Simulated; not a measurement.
# K2PtS2, PBE with spin-orbit coupling: a self-consistent calculation at fixed positions

Program: an electronic-structure code (development build), plane waves with its own PAW datasets. The cell is a known structure type with other elements put in, at an estimated volume, with no exact symmetry. It was generated, and needn't be a real material.

## Input

Lengths are in Å, energies in eV and positions fractional. Keys for the starting density, mixing and convergence are left out.

```yaml
crystal:
  lattice:
    - [-0.05014472, 0.00355487, 3.68899149]
    - [4.75754727, -3.5682835, 1.7755495]
    - [4.79363891, 3.54968422, -1.9064299]
  atoms:
    - { symbol: K, position: [0.537791, 0.667652, 0.71969] }
    - { symbol: K, position: [0.549305, 0.340585, 0.312714] }
    - { symbol: Pt, position: [0.047758, 0.984739, 0.005826] }
    - { symbol: S, position: [0.697251, 0.819992, 0.238362] }
    - { symbol: S, position: [0.364501, 0.209414, 0.805791] }
kpoints:
  mp_grid: { grid: [6, 3, 3], shift: [0.0, 0.5, 0.5] }
magnetization:
  noncollinear: true
  spin_orbit: true
scf:
  occupations: { method: fermi_dirac }
hamiltonian:
  pseudopotentials: { kind: paw_fr }
  xc: pbe
basis:
  ecutwfc: 420
```

## Result

- Free energy: -17441.6282 eV per cell, -3488.3256 eV per atom (its zero depends on the PAW datasets)
- Energy extrapolated to zero smearing: -17441.6276 eV per cell
- Valence electrons: 48
- k-points at the start of the run: 28
- Spin: spinor wavefunctions, with every site's spin moment under 0.01 μB

Electrons near each atom are the smooth valence density's integral over a sphere (radii in Å: K 1.40, Pt 1.40, S 1.32). The spheres may overlap, only waves up to 11 Å⁻¹ are summed, and the values aren't ionic charges.

| Atom | Electrons |
|---|---|
| K 1 | 7.85 |
| K 2 | 7.85 |
| Pt 3 | 17.20 |
| S 4 | 5.52 |
| S 5 | 5.44 |

Long-wave Fourier components of the smooth valence density, as the integral over the cell of the density times exp(-iG·r), in electrons:

| h k l | d, Å | Re | Im |
|---|---|---|---|
| 0 1 0 | 5.719 | 11.2 | 1.38 |
| 0 0 1 | 5.698 | 13.3 | -0.41 |
| 0 1 1 | 4.774 | 13.9 | 0.06 |
| 0 1 -1 | 3.561 | 17.6 | 2.23 |
| 1 0 -1 | 3.472 | 8.28 | -3.38 |
| 1 1 0 | 3.409 | 11.5 | -2.41 |
| 1 0 0 | 3.277 | -2.20 | 0.05 |
| 1 1 -1 | 3.272 | 1.27 | 0.12 |
| 0 2 1 | 2.910 | 21.7 | -0.57 |
| 0 1 2 | 2.902 | 19.3 | -1.95 |
| 0 2 0 | 2.860 | 1.98 | 2.86 |
| 0 0 2 | 2.849 | -1.79 | 2.07 |
| 1 -1 -1 | 2.735 | 13.0 | -4.54 |
| 1 0 -2 | 2.728 | 18.0 | -2.75 |

This state isn't known to be the ground state.
